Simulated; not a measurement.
# Tl6Yb2, r2SCAN: a self-consistent calculation at fixed positions

Program: an electronic-structure code (development build), plane waves with its own PAW datasets. The cell matches entry 1527560 of the Crystallography Open Database, at 1.000 times its volume per atom.

## Input

Lengths are in Å, energies in eV and positions fractional. Keys for the starting density, mixing and convergence are left out.

```yaml
crystal:
  lattice:
    - [4.61336956, 0.0, 0.0]
    - [0.0, 4.61336956, 0.0]
    - [0.0, 0.0, 9.22673912]
  atoms:
    - { symbol: Tl, position: [0.0, 0.5, 0.25] }
    - { symbol: Tl, position: [0.0, 0.5, 0.75] }
    - { symbol: Tl, position: [0.5, 0.0, 0.25] }
    - { symbol: Tl, position: [0.5, 0.0, 0.75] }
    - { symbol: Tl, position: [0.5, 0.5, 0.0] }
    - { symbol: Tl, position: [0.5, 0.5, 0.5] }
    - { symbol: Yb, position: [0.0, 0.0, 0.0] }
    - { symbol: Yb, position: [0.0, 0.0, 0.5] }
kpoints:
  mp_grid: { grid: [4, 4, 2], shift: [0.0, 0.0, 0.5] }
magnetization:
  spin_polarized: true
scf:
  occupations: { method: fermi_dirac }
hamiltonian:
  pseudopotentials: { kind: paw }
  xc: r2scan
basis:
  ecutwfc: 500
```

## Result

- Free energy: -96365.3623 eV per cell, -12045.6703 eV per atom (its zero depends on the PAW datasets)
- Energy extrapolated to zero smearing: -96365.2443 eV per cell
- Valence electrons: 126
- k-points at the start of the run: 6
- Spin: collinear, with every site's spin moment under 0.01 μB

Electrons near each atom are the smooth valence density's integral over a sphere (radii in Å: Tl 1.40, Yb 1.40). The spheres may overlap, only waves up to 11 Å⁻¹ are summed, and the values aren't ionic charges.

| Atom | Electrons |
|---|---|
| Tl 1 | 11.39 |
| Tl 2 | 11.39 |
| Tl 3 | 11.39 |
| Tl 4 | 11.39 |
| Tl 5 | 11.40 |
| Tl 6 | 11.40 |
| Yb 7 | 22.04 |
| Yb 8 | 22.04 |

Long-wave Fourier components of the smooth valence density, as its integral over the cell times exp(-iG·r), in electrons:

| h k l | d, Å | Re | Im |
|---|---|---|---|
| 0 0 2 | 4.613 | 20.4 | 0.00 |
| 0 1 0 | 4.613 | 20.4 | 0.00 |
| 1 0 0 | 4.613 | 20.4 | 0.00 |
| 0 1 2 | 3.262 | 19.2 | 0.00 |
| 0 1 -2 | 3.262 | 19.2 | 0.00 |
| 1 0 2 | 3.262 | 19.2 | 0.00 |
| 1 0 -2 | 3.262 | 19.2 | 0.00 |
| 1 1 0 | 3.262 | 19.2 | 0.00 |
| 1 -1 0 | 3.262 | 19.2 | 0.00 |
| 1 1 2 | 2.663 | 66.4 | 0.00 |
| 1 1 -2 | 2.663 | 66.4 | 0.00 |
| 1 -1 2 | 2.663 | 66.4 | 0.00 |
| 1 -1 -2 | 2.663 | 66.4 | 0.00 |
| 0 0 4 | 2.307 | 56.5 | 0.00 |

This state isn't known to be the ground state.
